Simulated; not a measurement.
# MnI3, PBE with spin-orbit coupling: a self-consistent calculation at fixed positions

Program: an electronic-structure code (development build), plane waves with its own PAW datasets. The cell is a known structure type with other elements put in, then strained and with its atoms displaced. It was generated, and needn't be a real material.

## Input

Lengths are in Å, energies in eV and positions fractional. Keys for the starting density, mixing and convergence are left out.

```yaml
crystal:
  lattice:
    - [5.089924, 0.011199, -0.095823]
    - [0.011199, 4.978382, 0.066439]
    - [-0.095823, 0.066439, 5.118796]
  atoms:
    - { symbol: Mn, position: [0.966307, 0.97334, 0.057321], spin: 4.5, spin_axis: [-0.6523, -0.69468, 0.30319] }
    - { symbol: I, position: [0.057175, 0.473194, 0.603495] }
    - { symbol: I, position: [0.446648, 0.061769, 0.51242] }
    - { symbol: I, position: [0.495443, 0.4522, 0.927544] }
kpoints:
  mp_grid: { grid: [4, 4, 4], shift: [0.5, 0.0, 0.5] }
magnetization:
  noncollinear: true
  spin_orbit: true
scf:
  occupations: { method: fermi_dirac }
hamiltonian:
  pseudopotentials: { kind: paw_fr }
  xc: pbe
basis:
  ecutwfc: 420
```

## Result

- Free energy: -26442.9011 eV per cell, -6610.7253 eV per atom (its zero depends on the PAW datasets)
- Energy extrapolated to zero smearing: -26442.8482 eV per cell
- Valence electrons: 66
- k-points at the start of the run: 64
- Spin: spinor wavefunctions
- Total spin moment of the cell: about (2.9, -3.5, -1.4) μB

Electrons near each atom are the smooth valence density's integral over a sphere (radii in Å: Mn 1.40, I 1.40). The spheres may overlap, only waves up to 11 Å⁻¹ are summed, and the values aren't ionic charges. The spin moments are the program's own, under a smooth weight round each atom that overlaps its neighbours', so an atom can show some of a neighbour's spin and they needn't add up to the total.

| Atom | Electrons | Spin moment (x, y, z), μB |
|---|---|---|
| Mn 1 | 13.50 | 2.52, -3.15, -1.21 |
| I 2 | 15.10 | -0.02, 0.03, 0.01 |
| I 3 | 15.11 | -0.01, 0.01, 0.01 |
| I 4 | 15.11 | -0.02, 0.02, 0.01 |

Long-wave Fourier components of the smooth valence density, as its integral over the cell times exp(-iG·r), in electrons:

| h k l | d, Å | Re | Im |
|---|---|---|---|
| 0 0 1 | 5.115 | -0.51 | 11.0 |
| 1 0 0 | 5.087 | -1.57 | -7.12 |
| 0 1 0 | 4.977 | -1.43 | -9.41 |
| 1 0 -1 | 3.677 | -1.57 | 12.3 |
| 0 1 1 | 3.615 | 2.42 | -10.3 |
| 1 1 0 | 3.567 | -1.51 | 10.6 |
| 1 -1 0 | 3.548 | 3.62 | -4.44 |
| 1 0 1 | 3.541 | 5.82 | 5.71 |
| 0 1 -1 | 3.521 | -4.75 | 19.1 |
| 1 -1 -1 | 2.979 | 33.8 | 5.80 |
| 1 1 -1 | 2.936 | 36.0 | 10.2 |
| 1 1 1 | 2.916 | 33.4 | -1.49 |
| 1 -1 1 | 2.856 | 30.4 | -4.43 |
| 0 0 2 | 2.557 | 23.1 | -8.98 |

This state isn't known to be the ground state.
